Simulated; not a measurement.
# Sc2H4, PBE: a self-consistent calculation at fixed positions

Program: an electronic-structure code (development build), plane waves with its own PAW datasets. The cell is disordered. It was generated, and needn't be a real material.

## Input

Lengths are in Å, energies in eV and positions fractional. Keys for the starting density, mixing and convergence are left out.

```yaml
crystal:
  lattice:
    - [3.96829, 0.445483, 0.290763]
    - [-0.357293, 3.350655, -0.14308]
    - [-0.241614, -0.082467, 4.115405]
  atoms:
    - { symbol: Sc, position: [0.936419, 0.967563, 0.918505] }
    - { symbol: Sc, position: [0.431477, 0.489238, 0.249713] }
    - { symbol: H, position: [0.463332, 0.045316, 0.57582] }
    - { symbol: H, position: [0.504291, 0.743425, 0.710502] }
    - { symbol: H, position: [0.812217, 0.449793, 0.653975] }
    - { symbol: H, position: [0.924322, 0.67093, 0.4655] }
kpoints:
  mp_grid: { grid: [5, 5, 5], shift: [0.5, 0.0, 0.5] }
magnetization:
  spin_polarized: false
scf:
  occupations: { method: fermi_dirac }
  lower_state_search: "off"
hamiltonian:
  pseudopotentials: { kind: paw }
  xc: pbe
basis:
  ecutwfc: 420
```

## Result

- Free energy: -4334.0175 eV per cell, -722.3362 eV per atom (its zero depends on the PAW datasets)
- Energy extrapolated to zero smearing: -4333.9603 eV per cell
- Valence electrons: 26
- k-points at the start of the run: 63
- Spin: not polarised

Electrons near each atom are the smooth valence density's integral over a sphere (radii in Å: Sc 1.40, H 0.66). The spheres may overlap, only waves up to 11 Å⁻¹ are summed, and the values aren't ionic charges.

| Atom | Electrons |
|---|---|
| Sc 1 | 9.72 |
| Sc 2 | 9.69 |
| H 3 | 0.62 |
| H 4 | 0.64 |
| H 5 | 0.64 |
| H 6 | 0.64 |

Long-wave Fourier components of the smooth valence density, as its integral over the cell times exp(-iG·r), in electrons:

| h k l | d, Å | Re | Im |
|---|---|---|---|
| 0 0 1 | 4.117 | 4.85 | -2.46 |
| 1 0 0 | 4.003 | -0.45 | 0.70 |
| 0 1 0 | 3.367 | -0.48 | 1.88 |
| 1 0 1 | 2.888 | 0.82 | 9.15 |
| 1 0 -1 | 2.853 | 8.99 | -5.89 |
| 0 1 -1 | 2.681 | 6.10 | -7.61 |
| 1 1 0 | 2.581 | 8.19 | 4.94 |
| 1 -1 0 | 2.573 | 9.60 | 2.26 |
| 0 1 1 | 2.538 | 3.54 | 8.33 |
| 1 -1 1 | 2.233 | 5.53 | -0.93 |
| 1 1 -1 | 2.222 | 2.33 | 4.72 |
| 1 1 1 | 2.153 | 5.76 | 0.01 |
| 1 -1 -1 | 2.134 | 3.31 | 3.89 |
| 0 0 2 | 2.058 | -1.94 | 2.94 |

This state isn't known to be the ground state.
